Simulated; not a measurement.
# Si2Pt2Lu, revPBE: a self-consistent calculation at fixed positions

Program: an electronic-structure code (development build), plane waves with its own PAW datasets. The cell is a crystal's, with a point defect. It was generated, and needn't be a real material.

## Input

Lengths are in Å, energies in eV and positions fractional. Keys for the starting density, mixing and convergence are left out.

```yaml
crystal:
  lattice:
    - [-0.027185, 4.110119, -0.061542]
    - [4.102082, -0.027185, -0.036733]
    - [2.082022, 2.116146, -4.904072]
  atoms:
    - { symbol: Si, position: [0.359956, 0.379408, 0.237906] }
    - { symbol: Pt, position: [0.656329, 0.576998, 0.752854] }
    - { symbol: Lu, position: [0.019519, 0.007291, 0.991052] }
    - { symbol: Pt, position: [0.76766, 0.248254, 0.480959] }
    - { symbol: Si, position: [0.277584, 0.742002, 0.488796] }
kpoints:
  mp_grid: { grid: [5, 5, 4], shift: [0.5, 0.5, 0.5] }
magnetization:
  spin_polarized: false
scf:
  occupations: { method: cold, width: 0.2672 }
  lower_state_search: "off"
hamiltonian:
  pseudopotentials: { kind: paw }
  xc: revpbe
basis:
  ecutwfc: 420
```

## Result

- Free energy: -41085.3484 eV per cell, -8217.0697 eV per atom (its zero depends on the PAW datasets)
- Energy extrapolated to zero smearing: -41085.3418 eV per cell
- Valence electrons: 69
- k-points at the start of the run: 50
- Spin: not polarised

Electrons near each atom are the smooth valence density's integral over a sphere (radii in Å: Si 1.40, Pt 1.40, Lu 1.40). The spheres may overlap, only waves up to 11 Å⁻¹ are summed, and the values aren't ionic charges.

| Atom | Electrons |
|---|---|
| Si 1 | 4.09 |
| Pt 2 | 17.56 |
| Lu 3 | 22.83 |
| Pt 4 | 17.53 |
| Si 5 | 3.78 |

Long-wave Fourier components of the smooth valence density, as its integral over the cell times exp(-iG·r), in electrons:

| h k l | d, Å | Re | Im |
|---|---|---|---|
| 0 0 1 | 4.853 | 4.56 | 11.5 |
| 1 0 1 | 3.825 | 7.10 | -18.5 |
| 0 1 1 | 3.803 | 10.2 | 1.11 |
| 0 1 0 | 3.753 | 6.50 | -7.27 |
| 1 0 0 | 3.743 | 11.9 | 18.1 |
| 1 -1 0 | 2.923 | 15.6 | -4.68 |
| 1 1 1 | 2.883 | 16.5 | -0.98 |
| 1 0 2 | 2.580 | 19.5 | 1.05 |
| 0 1 2 | 2.563 | 26.0 | -11.4 |
| 0 1 -1 | 2.518 | 20.6 | 14.4 |
| 1 1 2 | 2.517 | 24.2 | 8.82 |
| 1 -1 1 | 2.513 | 29.3 | 6.83 |
| 1 0 -1 | 2.505 | 20.7 | -6.12 |
| 1 -1 -1 | 2.494 | 20.0 | -11.7 |

This state isn't known to be the ground state.
